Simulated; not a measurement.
# Si3N6NaSr4, PBE: a self-consistent calculation at fixed positions

Program: an electronic-structure code (development build), plane waves with its own PAW datasets. The cell is a known structure type with other elements put in, at an estimated volume. It was generated, and needn't be a real material.

## Input

Lengths are in Å, energies in eV and positions fractional. Keys for the starting density, mixing and convergence are left out.

```yaml
crystal:
  lattice:
    - [-3.9816, 3.9816, 3.9816]
    - [3.9816, -3.9816, 3.9816]
    - [3.9816, 3.9816, -3.9816]
  atoms:
    - { symbol: Si, position: [0.0, 0.5, 0.5] }
    - { symbol: Si, position: [0.5, 0.0, 0.5] }
    - { symbol: Si, position: [0.5, 0.5, 0.0] }
    - { symbol: "N", position: [0.0, 0.325, 0.325] }
    - { symbol: "N", position: [0.325, 0.0, 0.325] }
    - { symbol: "N", position: [0.0, 0.675, 0.675] }
    - { symbol: "N", position: [0.675, 0.0, 0.675] }
    - { symbol: "N", position: [0.325, 0.325, 0.0] }
    - { symbol: "N", position: [0.675, 0.675, 0.0] }
    - { symbol: Na, position: [0.0, 0.0, 0.0] }
    - { symbol: Sr, position: [0.5, 0.5, 0.5] }
    - { symbol: Sr, position: [0.5, 0.0, 0.0] }
    - { symbol: Sr, position: [0.0, 0.0, 0.5] }
    - { symbol: Sr, position: [0.0, 0.5, 0.0] }
kpoints:
  mp_grid: { grid: [3, 3, 3], shift: [0.0, 0.0, 0.0] }
magnetization:
  spin_polarized: false
scf:
  occupations: { method: fermi_dirac }
  lower_state_search: "off"
hamiltonian:
  pseudopotentials: { kind: paw }
  xc: pbe
basis:
  ecutwfc: 420
```

## Result

- Free energy: -19871.9972 eV per cell, -1419.4284 eV per atom (its zero depends on the PAW datasets)
- Energy extrapolated to zero smearing: -19871.9269 eV per cell
- Valence electrons: 91
- k-points at the start of the run: 4
- Spin: not polarised

Electrons near each atom are the smooth valence density's integral over a sphere (radii in Å: Si 1.40, N 1.02, Na 1.40, Sr 1.40). The spheres may overlap, only waves up to 11 Å⁻¹ are summed, and the values aren't ionic charges.

| Atom | Electrons |
|---|---|
| Si 1 | 6.89 |
| Si 2 | 6.89 |
| Si 3 | 6.89 |
| N 4 | 5.18 |
| N 5 | 5.18 |
| N 6 | 5.18 |
| N 7 | 5.18 |
| N 8 | 5.18 |
| N 9 | 5.18 |
| Na 10 | 8.35 |
| Sr 11 | 8.00 |
| Sr 12 | 8.00 |
| Sr 13 | 8.00 |
| Sr 14 | 8.00 |

Long-wave Fourier components of the smooth valence density, as its integral over the cell times exp(-iG·r), in electrons:

| h k l | d, Å | Re | Im |
|---|---|---|---|
| 0 0 1 | 5.631 | 6.17 | 0.00 |
| 0 1 0 | 5.631 | 6.17 | 0.00 |
| 0 1 -1 | 5.631 | 6.17 | 0.00 |
| 1 0 0 | 5.631 | 6.17 | 0.00 |
| 1 0 -1 | 5.631 | 6.17 | 0.00 |
| 1 -1 0 | 5.631 | 6.17 | 0.00 |
| 1 -1 -1 | 3.982 | 0.59 | 0.00 |
| 1 1 -1 | 3.982 | 0.59 | 0.00 |
| 1 -1 1 | 3.982 | 0.59 | 0.00 |
| 1 0 -2 | 3.251 | -5.75 | 0.00 |
| 1 -2 0 | 3.251 | -5.75 | 0.00 |
| 2 -1 -1 | 3.251 | -5.75 | 0.00 |
| 0 1 1 | 3.251 | -5.75 | 0.00 |
| 0 1 -2 | 3.251 | -5.75 | 0.00 |

This state isn't known to be the ground state.
